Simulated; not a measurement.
# Mg2Te2Sr, a composed functional: a self-consistent calculation at fixed positions

Program: an electronic-structure code (development build), plane waves with its own PAW datasets. The cell is a known structure type with other elements put in, then strained and with its atoms displaced. It was generated, and needn't be a real material.

## Input

Lengths are in Å, energies in eV and positions fractional. Keys for the starting density, mixing and convergence are left out.

```yaml
crystal:
  lattice:
    - [4.821063, 0.04937, -0.016093]
    - [-2.367776, 4.187127, -0.026088]
    - [-0.026811, -0.065664, 8.11048]
  atoms:
    - { symbol: Mg, position: [0.269489, 0.675367, 0.631419] }
    - { symbol: Mg, position: [0.617006, 0.265728, 0.373363] }
    - { symbol: Te, position: [0.330667, 0.706949, 0.245695] }
    - { symbol: Te, position: [0.67486, 0.305207, 0.731685] }
    - { symbol: Sr, position: [0.984897, 0.999756, 0.979323] }
kpoints:
  mp_grid: { grid: [4, 4, 3], shift: [0.5, 0.0, 0.0] }
magnetization:
  spin_polarized: false
scf:
  occupations: { method: fermi_dirac, width: 0.0606 }
  lower_state_search: "off"
hamiltonian:
  pseudopotentials: { kind: paw }
  xc: { exchange: r2scan, correlation: pbesol }
basis:
  ecutwfc: 500
```

## Result

- Free energy: -21430.5079 eV per cell, -4286.1016 eV per atom (its zero depends on the PAW datasets)
- Energy extrapolated to zero smearing: -21430.4839 eV per cell
- Valence electrons: 62
- k-points at the start of the run: 24
- Spin: not polarised

Electrons near each atom are the smooth valence density's integral over a sphere (radii in Å: Mg 1.40, Te 1.40, Sr 1.40). The spheres may overlap, only waves up to 11 Å⁻¹ are summed, and the values aren't ionic charges.

| Atom | Electrons |
|---|---|
| Mg 1 | 8.84 |
| Mg 2 | 8.84 |
| Te 3 | 14.21 |
| Te 4 | 14.24 |
| Sr 5 | 7.99 |

Long-wave Fourier components of the smooth valence density, as its integral over the cell times exp(-iG·r), in electrons:

| h k l | d, Å | Re | Im |
|---|---|---|---|
| 0 0 1 | 8.110 | -5.51 | 1.26 |
| 1 0 0 | 4.221 | -11.9 | -1.88 |
| 0 1 0 | 4.211 | -5.29 | -0.46 |
| 1 -1 0 | 4.147 | -21.8 | -1.72 |
| 0 0 2 | 4.055 | -18.1 | -1.68 |
| 1 0 -1 | 3.765 | 21.1 | -3.89 |
| 0 1 -1 | 3.762 | -1.79 | 4.34 |
| 1 0 1 | 3.723 | 0.24 | 5.22 |
| 0 1 1 | 3.713 | 19.3 | 0.12 |
| 1 -1 1 | 3.696 | 21.9 | 2.76 |
| 1 -1 -1 | 3.689 | 5.55 | 3.49 |
| 0 1 -2 | 2.945 | -1.39 | -5.26 |
| 1 0 -2 | 2.944 | 23.2 | 2.96 |
| 1 0 2 | 2.904 | 2.84 | -1.09 |

This state isn't known to be the ground state.
